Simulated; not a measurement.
# S8PbMo6, a composed functional: a self-consistent calculation at fixed positions

Program: an electronic-structure code (development build), plane waves with its own PAW datasets. The cell is disordered. It was generated, and needn't be a real material.

## Input

Lengths are in Å, energies in eV and positions fractional. Keys for the starting density, mixing and convergence are left out.

```yaml
crystal:
  lattice:
    - [7.072283, -0.263891, 0.692414]
    - [0.772778, 5.954329, -0.426271]
    - [-0.468934, 0.270439, 7.22846]
  atoms:
    - { symbol: S, position: [0.134532, 0.683697, 0.868275] }
    - { symbol: S, position: [0.298499, 0.115369, 0.845975] }
    - { symbol: S, position: [0.831622, 0.457736, 0.3811] }
    - { symbol: S, position: [0.695262, 0.638683, 0.940811] }
    - { symbol: S, position: [0.706947, 0.987074, 0.828617] }
    - { symbol: S, position: [0.550853, 0.343827, 0.780262] }
    - { symbol: S, position: [0.356461, 0.224359, 0.506788] }
    - { symbol: S, position: [0.880325, 0.684907, 0.652922] }
    - { symbol: Pb, position: [0.451263, 0.746834, 0.671142] }
    - { symbol: Mo, position: [0.946814, 0.301218, 0.844087] }
    - { symbol: Mo, position: [0.726548, 0.048255, 0.469993] }
    - { symbol: Mo, position: [0.532613, 0.178631, 0.131145] }
    - { symbol: Mo, position: [0.16019, 0.448304, 0.184039] }
    - { symbol: Mo, position: [0.133844, 0.883043, 0.423637] }
    - { symbol: Mo, position: [0.514697, 0.691275, 0.265159] }
kpoints:
  mp_grid: { grid: [3, 3, 3], shift: [0.0, 0.5, 0.5] }
magnetization:
  spin_polarized: false
scf:
  occupations: { method: gaussian, width: 0.2518 }
  lower_state_search: "off"
hamiltonian:
  pseudopotentials: { kind: paw }
  xc: { exchange: r2scan, correlation: pbe }
basis:
  ecutwfc: 500
```

## Result

- Free energy: -48950.9147 eV per cell, -3263.3943 eV per atom (its zero depends on the PAW datasets)
- Energy extrapolated to zero smearing: -48950.6688 eV per cell
- Valence electrons: 146
- k-points at the start of the run: 14
- Spin: not polarised

Electrons near each atom are the smooth valence density's integral over a sphere (radii in Å: S 1.32, Pb 1.40, Mo 1.40). The spheres may overlap, only waves up to 11 Å⁻¹ are summed, and the values aren't ionic charges.

| Atom | Electrons |
|---|---|
| S 1 | 5.26 |
| S 2 | 5.36 |
| S 3 | 5.23 |
| S 4 | 5.48 |
| S 5 | 5.61 |
| S 6 | 5.46 |
| S 7 | 5.23 |
| S 8 | 5.43 |
| Pb 9 | 12.13 |
| Mo 10 | 12.23 |
| Mo 11 | 12.28 |
| Mo 12 | 12.20 |
| Mo 13 | 12.12 |
| Mo 14 | 12.17 |
| Mo 15 | 12.22 |

Long-wave Fourier components of the smooth valence density, as its integral over the cell times exp(-iG·r), in electrons:

| h k l | d, Å | Re | Im |
|---|---|---|---|
| 0 0 1 | 7.238 | -7.10 | 0.55 |
| 1 0 0 | 7.082 | -14.4 | 3.09 |
| 0 1 0 | 5.992 | 0.59 | 1.21 |
| 1 0 1 | 5.153 | -8.40 | 4.68 |
| 1 0 -1 | 4.975 | 7.70 | -8.22 |
| 1 1 0 | 4.780 | -2.96 | -0.04 |
| 0 1 -1 | 4.721 | -15.9 | -20.6 |
| 0 1 1 | 4.517 | -16.7 | -11.8 |
| 1 -1 0 | 4.393 | -14.7 | 12.0 |
| 1 1 -1 | 4.011 | -24.8 | -0.89 |
| 1 1 1 | 3.967 | -1.14 | 1.63 |
| 1 -1 1 | 3.850 | -2.89 | 0.27 |
| 1 -1 -1 | 3.667 | -2.56 | 2.35 |
| 0 0 2 | 3.619 | -11.7 | 10.4 |

This state isn't known to be the ground state.
